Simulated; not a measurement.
# Cd2F4Rh2LaSn2, r2SCAN: a self-consistent calculation at fixed positions

Program: an electronic-structure code (development build), plane waves with its own PAW datasets. The cell is a stack of two films. It was generated, and needn't be a real material.

## Input

Lengths are in Å, energies in eV and positions fractional. Keys for the starting density, mixing and convergence are left out.

```yaml
crystal:
  lattice:
    - [4.147541, -0.006036, -0.033904]
    - [-0.006036, 4.156941, 0.001867]
    - [-0.096803, 0.00533, 11.967956]
  atoms:
    - { symbol: Cd, position: [0.883414, 0.749315, 0.049888] }
    - { symbol: Cd, position: [0.397371, 0.288061, 0.251514] }
    - { symbol: F, position: [0.410611, 0.770704, 0.14445] }
    - { symbol: F, position: [0.920018, 0.261388, 0.346697] }
    - { symbol: F, position: [0.903723, 0.279558, 0.156374] }
    - { symbol: F, position: [0.396964, 0.775519, 0.351878] }
    - { symbol: Rh, position: [0.666137, 0.532707, 0.746229] }
    - { symbol: Rh, position: [0.180984, 0.01628, 0.745788] }
    - { symbol: La, position: [0.681173, 0.042502, 0.47833] }
    - { symbol: Sn, position: [0.220101, 0.550108, 0.614036] }
    - { symbol: Sn, position: [0.676539, 0.030295, 0.890091] }
kpoints:
  mp_grid: { grid: [4, 4, 2], shift: [0.0, 0.5, 0.0] }
magnetization:
  spin_polarized: false
scf:
  occupations: { method: fermi_dirac, width: 0.0272 }
  lower_state_search: "off"
hamiltonian:
  pseudopotentials: { kind: paw }
  xc: r2scan
basis:
  ecutwfc: 500
```

## Result

- Free energy: -50951.8022 eV per cell, -4631.9820 eV per atom (its zero depends on the PAW datasets)
- Energy extrapolated to zero smearing: -50951.7963 eV per cell
- Valence electrons: 141
- k-points at the start of the run: 16
- Spin: not polarised

Electrons near each atom are the smooth valence density's integral over a sphere (radii in Å: Cd 1.40, F 0.96, Rh 1.40, La 1.40, Sn 1.40). The spheres may overlap, only waves up to 11 Å⁻¹ are summed, and the values aren't ionic charges.

| Atom | Electrons |
|---|---|
| Cd 1 | 18.73 |
| Cd 2 | 18.49 |
| F 3 | 6.71 |
| F 4 | 6.79 |
| F 5 | 6.71 |
| F 6 | 6.75 |
| Rh 7 | 16.30 |
| Rh 8 | 16.27 |
| La 9 | 8.35 |
| Sn 10 | 12.63 |
| Sn 11 | 12.46 |

Long-wave Fourier components of the smooth valence density, as its integral over the cell times exp(-iG·r), in electrons:

| h k l | d, Å | Re | Im |
|---|---|---|---|
| 0 0 1 | 11.967 | 7.64 | 1.31 |
| 0 0 2 | 5.983 | -30.0 | -9.61 |
| 0 1 0 | 4.157 | 2.81 | 1.50 |
| 1 0 0 | 4.147 | -6.83 | 4.58 |
| 0 0 3 | 3.989 | 7.02 | -15.2 |
| 1 0 -1 | 3.938 | 12.5 | 13.7 |
| 0 1 1 | 3.928 | -4.39 | 15.9 |
| 0 1 -1 | 3.926 | 21.6 | 9.93 |
| 1 0 1 | 3.899 | 3.85 | 25.4 |
| 1 0 -2 | 3.435 | 29.2 | 33.2 |
| 0 1 2 | 3.415 | 22.2 | 43.7 |
| 0 1 -2 | 3.413 | -5.52 | 5.57 |
| 1 0 2 | 3.383 | 6.48 | 9.11 |
| 0 0 4 | 2.992 | 9.49 | -8.39 |

This state isn't known to be the ground state.
